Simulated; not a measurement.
# Sb2Se2, a composed functional: a self-consistent calculation at fixed positions

Program: an electronic-structure code (development build), plane waves with its own PAW datasets. The cell is a known structure type with other elements put in, at an estimated volume. It was generated, and needn't be a real material.

## Input

Lengths are in Å, energies in eV and positions fractional. Keys for the starting density, mixing and convergence are left out.

```yaml
crystal:
  lattice:
    - [2.269075, 3.506807, 0.0]
    - [2.269075, -3.506807, 0.0]
    - [1.452256, 0.0, -7.074854]
  atoms:
    - { symbol: Sb, position: [0.0, 0.0, 0.0] }
    - { symbol: Sb, position: [0.0, 0.0, 0.5] }
    - { symbol: Se, position: [0.32, 0.68, 0.75] }
    - { symbol: Se, position: [0.68, 0.32, 0.25] }
kpoints:
  mp_grid: { grid: [5, 5, 3], shift: [0.0, 0.0, 0.0] }
magnetization:
  spin_polarized: false
scf:
  occupations: { method: cold, width: 0.1704 }
  lower_state_search: "off"
hamiltonian:
  pseudopotentials: { kind: paw }
  xc:
    exchange: { pbe: { weight: 1.0, kappa: 1.154, mu: 0.2222 } }
    correlation: pbe
basis:
  ecutwfc: 420
```

## Result

- Free energy: -23932.5053 eV per cell, -5983.1263 eV per atom (its zero depends on the PAW datasets)
- Energy extrapolated to zero smearing: -23932.5071 eV per cell
- Valence electrons: 62
- k-points at the start of the run: 24
- Spin: not polarised

Electrons near each atom are the smooth valence density's integral over a sphere (radii in Å: Sb 1.40, Se 1.40). The spheres may overlap, only waves up to 11 Å⁻¹ are summed, and the values aren't ionic charges.

| Atom | Electrons |
|---|---|
| Sb 1 | 12.84 |
| Sb 2 | 12.84 |
| Se 3 | 14.89 |
| Se 4 | 14.89 |

Long-wave Fourier components of the smooth valence density, as its integral over the cell times exp(-iG·r), in electrons:

| h k l | d, Å | Re | Im |
|---|---|---|---|
| 0 1 0 | 3.755 | 10.2 | 0.00 |
| 1 0 0 | 3.755 | 10.2 | 0.00 |
| 0 1 1 | 3.578 | -21.7 | 0.00 |
| 1 0 1 | 3.578 | 21.7 | 0.00 |
| 0 0 2 | 3.537 | -4.00 | 0.00 |
| 1 -1 0 | 3.507 | 4.61 | 0.00 |
| 1 -1 1 | 3.142 | -17.2 | 0.00 |
| 1 -1 -1 | 3.142 | 17.2 | 0.00 |
| 0 1 -1 | 3.105 | 20.1 | 0.00 |
| 1 0 -1 | 3.105 | -20.1 | 0.00 |
| 0 1 2 | 2.825 | 25.6 | 0.00 |
| 1 0 2 | 2.825 | 25.6 | 0.00 |
| 1 -1 2 | 2.490 | 27.0 | 0.00 |
| 1 -1 -2 | 2.490 | 27.0 | 0.00 |

This state isn't known to be the ground state.
